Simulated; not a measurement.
# NiO, a composed functional: a self-consistent calculation at fixed positions

Program: an electronic-structure code (development build), plane waves with its own PAW datasets. The cell is a known structure type with other elements put in, at an estimated volume. It was generated, and needn't be a real material.

## Input

Lengths are in Å, energies in eV and positions fractional. Keys for the starting density, mixing and convergence are left out.

```yaml
crystal:
  lattice:
    - [0.0, 2.143084, 2.143084]
    - [2.143084, 0.0, 2.143084]
    - [2.143084, 2.143084, 0.0]
  atoms:
    - { symbol: Ni, position: [0.0, 0.0, 0.0], spin: 2.0 }
    - { symbol: O, position: [0.5, 0.5, 0.5] }
kpoints:
  mp_grid: { grid: [7, 7, 7], shift: [0, 0, 0] }
magnetization:
  spin_polarized: true
scf:
  occupations: { method: fermi_dirac }
hamiltonian:
  pseudopotentials: { kind: paw }
  xc:
    exchange: pbe
    correlation: pbe
    exx: { coeff: 0.182, omega: 0.278 }
basis:
  ecutwfc: 420
```

## Result

- Free energy: -6405.2032 eV per cell, -3202.6016 eV per atom (its zero depends on the PAW datasets)
- Energy extrapolated to zero smearing: -6405.2032 eV per cell
- Valence electrons: 24
- k-points at the start of the run: 20
- Spin: collinear
- Total spin moment of the cell: about 2.0 μB

Electrons near each atom are the smooth valence density's integral over a sphere (radii in Å: Ni 1.38, O 0.95). The spheres may overlap, only waves up to 11 Å⁻¹ are summed, and the values aren't ionic charges. The spin moments are the program's own, from other spheres that don't overlap.

| Atom | Electrons | Spin moment, μB |
|---|---|---|
| Ni 1 | 17.42 | 1.71 |
| O 2 | 5.74 | 0.26 |

Long-wave Fourier components of the smooth valence density, as its integral over the cell times exp(-iG·r), in electrons:

| h k l | d, Å | Re | Im |
|---|---|---|---|
| 0 0 1 | 2.475 | 8.30 | 0.00 |
| 0 1 0 | 2.475 | 8.30 | 0.00 |
| 1 0 0 | 2.475 | 8.30 | 0.00 |
| 1 1 1 | 2.475 | 8.30 | 0.00 |
| 0 1 1 | 2.143 | 14.3 | 0.00 |
| 1 0 1 | 2.143 | 14.3 | 0.00 |
| 1 1 0 | 2.143 | 14.3 | 0.00 |
| 0 1 -1 | 1.515 | 9.81 | 0.00 |
| 1 0 -1 | 1.515 | 9.81 | 0.00 |
| 1 1 2 | 1.515 | 9.81 | 0.00 |
| 1 2 1 | 1.515 | 9.81 | 0.00 |
| 1 -1 0 | 1.515 | 9.81 | 0.00 |
| 2 1 1 | 1.515 | 9.81 | 0.00 |
| 0 1 2 | 1.292 | 5.21 | 0.00 |

This state isn't known to be the ground state.
